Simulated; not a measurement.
# FeO3Y, r2SCAN +U: a self-consistent calculation at fixed positions

Program: an electronic-structure code (development build), plane waves with its own PAW datasets. The cell is a known structure type with other elements put in, at an estimated volume. It was generated, and needn't be a real material.

## Input

Lengths are in Å, energies in eV and positions fractional. Keys for the starting density, mixing and convergence are left out.

```yaml
crystal:
  lattice:
    - [4.05731694, 0.0, 0.0]
    - [0.0, 4.05731694, 0.0]
    - [0.0, 0.0, 4.05731694]
  atoms:
    - { symbol: Fe, position: [0.0, 0.0, 0.0], spin: 5.0 }
    - { symbol: O, position: [0.5, 0.0, 0.0] }
    - { symbol: O, position: [0.0, 0.5, 0.0] }
    - { symbol: O, position: [0.0, 0.0, 0.5] }
    - { symbol: "Y", position: [0.5, 0.5, 0.5] }
kpoints:
  mp_grid: { grid: [5, 5, 5], shift: [0.0, 0.0, 0.0] }
magnetization:
  spin_polarized: true
scf:
  occupations: { method: fermi_dirac, width: 0.0393 }
hamiltonian:
  pseudopotentials: { kind: paw }
  xc: r2scan
  hubbard:
    projectors: all-electron-ortho-atomic
    sites: [{ species: Fe, l: d, u_eff: 4.59 }]
basis:
  ecutwfc: 500
```

## Result

- Free energy: -10053.3971 eV per cell, -2010.6794 eV per atom (its zero depends on the PAW datasets)
- Energy extrapolated to zero smearing: -10053.3971 eV per cell
- Valence electrons: 45
- k-points at the start of the run: 10
- Spin: collinear
- Total spin moment of the cell: about 5.0 μB

Electrons near each atom are the smooth valence density's integral over a sphere (radii in Å: Fe 1.40, O 0.95, Y 1.40). The spheres may overlap, only waves up to 11 Å⁻¹ are summed, and the values aren't ionic charges. The spin moments are the program's own, from other spheres that don't overlap.

| Atom | Electrons | Spin moment, μB |
|---|---|---|
| Fe 1 | 15.64 | 4.14 |
| O 2 | 5.69 | 0.18 |
| O 3 | 5.69 | 0.18 |
| O 4 | 5.69 | 0.18 |
| Y 5 | 8.41 | -0.01 |

Eigenvalues of the Hubbard occupation matrices (spin up; spin down):

- Fe 1 3d: 0.99 0.99 1.00 1.00 1.00; 0.08 0.08 0.08 0.22 0.22

Long-wave Fourier components of the smooth valence density, as the integral over the cell of the density times exp(-iG·r), in electrons:

| h k l | d, Å | Re | Im |
|---|---|---|---|
| 0 0 1 | 4.057 | 11.3 | 0.00 |
| 0 1 0 | 4.057 | 11.3 | 0.00 |
| 1 0 0 | 4.057 | 11.3 | 0.00 |
| 0 1 1 | 2.869 | 11.2 | 0.00 |
| 0 1 -1 | 2.869 | 11.2 | 0.00 |
| 1 0 1 | 2.869 | 11.2 | 0.00 |
| 1 0 -1 | 2.869 | 11.2 | 0.00 |
| 1 1 0 | 2.869 | 11.2 | 0.00 |
| 1 -1 0 | 2.869 | 11.2 | 0.00 |
| 1 1 1 | 2.342 | -5.35 | 0.00 |
| 1 1 -1 | 2.342 | -5.35 | 0.00 |
| 1 -1 1 | 2.342 | -5.35 | 0.00 |
| 1 -1 -1 | 2.342 | -5.35 | 0.00 |
| 0 0 2 | 2.029 | 20.6 | 0.00 |

This state isn't known to be the ground state.
